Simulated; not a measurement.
# C2H6, r2SCAN: a self-consistent calculation at fixed positions

Program: an electronic-structure code (development build), plane waves with its own PAW datasets. The system is an isolated atom, molecule or cluster in a periodic box.

## Input

Lengths are in Å, energies in eV and positions fractional. Keys for the starting density, mixing and convergence are left out.

```yaml
crystal:
  lattice:
    - [9.882684, 0.0, 0.0]
    - [0.0, 9.118978, 0.0]
    - [0.0, 0.0, 10.032726]
  atoms:
    - { symbol: C, position: [0.426282313, 0.483332548, 0.469567872] }
    - { symbol: C, position: [0.569318781, 0.520650758, 0.534207539] }
    - { symbol: H, position: [0.444391503, 0.453208988, 0.367104076] }
    - { symbol: H, position: [0.372677573, 0.592112735, 0.466299408] }
    - { symbol: H, position: [0.377388442, 0.403888972, 0.520638782] }
    - { symbol: H, position: [0.627322427, 0.596111028, 0.473698507] }
    - { symbol: H, position: [0.619100586, 0.413235514, 0.54487055] }
    - { symbol: H, position: [0.552493348, 0.560598376, 0.632895924] }
kpoints:
  mp_grid: { grid: [1, 1, 1], shift: [0.0, 0.0, 0.0] }
magnetization:
  spin_polarized: false
scf:
  occupations: { method: fixed }
  lower_state_search: "off"
hamiltonian:
  pseudopotentials: { kind: paw }
  xc: r2scan
basis:
  ecutwfc: 500
```

## Result

- Free energy: -600.3651 eV per cell, -75.0456 eV per atom (its zero depends on the PAW datasets)
- Valence electrons: 14
- k-points at the start of the run: 1
- Spin: not polarised

Electrons near each atom are the smooth valence density's integral over a sphere (radii in Å: C 1.06, H 0.66). The spheres may overlap, only waves up to 11 Å⁻¹ are summed, and the values aren't ionic charges.

| Atom | Electrons |
|---|---|
| C 1 | 4.62 |
| C 2 | 4.58 |
| H 3 | 0.90 |
| H 4 | 0.84 |
| H 5 | 0.99 |
| H 6 | 0.89 |
| H 7 | 0.87 |
| H 8 | 0.91 |

Long-wave Fourier components of the smooth valence density, as its integral over the cell times exp(-iG·r), in electrons:

| h k l | d, Å | Re | Im |
|---|---|---|---|
| 0 0 1 | 10.033 | -12.5 | 0.12 |
| 1 0 0 | 9.883 | -11.4 | -0.13 |
| 0 1 0 | 9.119 | -12.5 | 0.20 |
| 1 0 1 | 7.041 | 8.91 | 0.01 |
| 1 0 -1 | 7.041 | 11.4 | 0.26 |
| 0 1 1 | 6.748 | 11.0 | -0.26 |
| 0 1 -1 | 6.748 | 11.5 | -0.08 |
| 1 1 0 | 6.702 | 9.63 | -0.03 |
| 1 -1 0 | 6.702 | 10.9 | 0.27 |
| 1 1 1 | 5.573 | -7.18 | 0.09 |
| 1 1 -1 | 5.573 | -10.0 | -0.10 |
| 1 -1 1 | 5.573 | -8.83 | -0.16 |
| 1 -1 -1 | 5.573 | -10.5 | -0.34 |
| 0 0 2 | 5.016 | 9.09 | -0.19 |

This state isn't known to be the ground state.
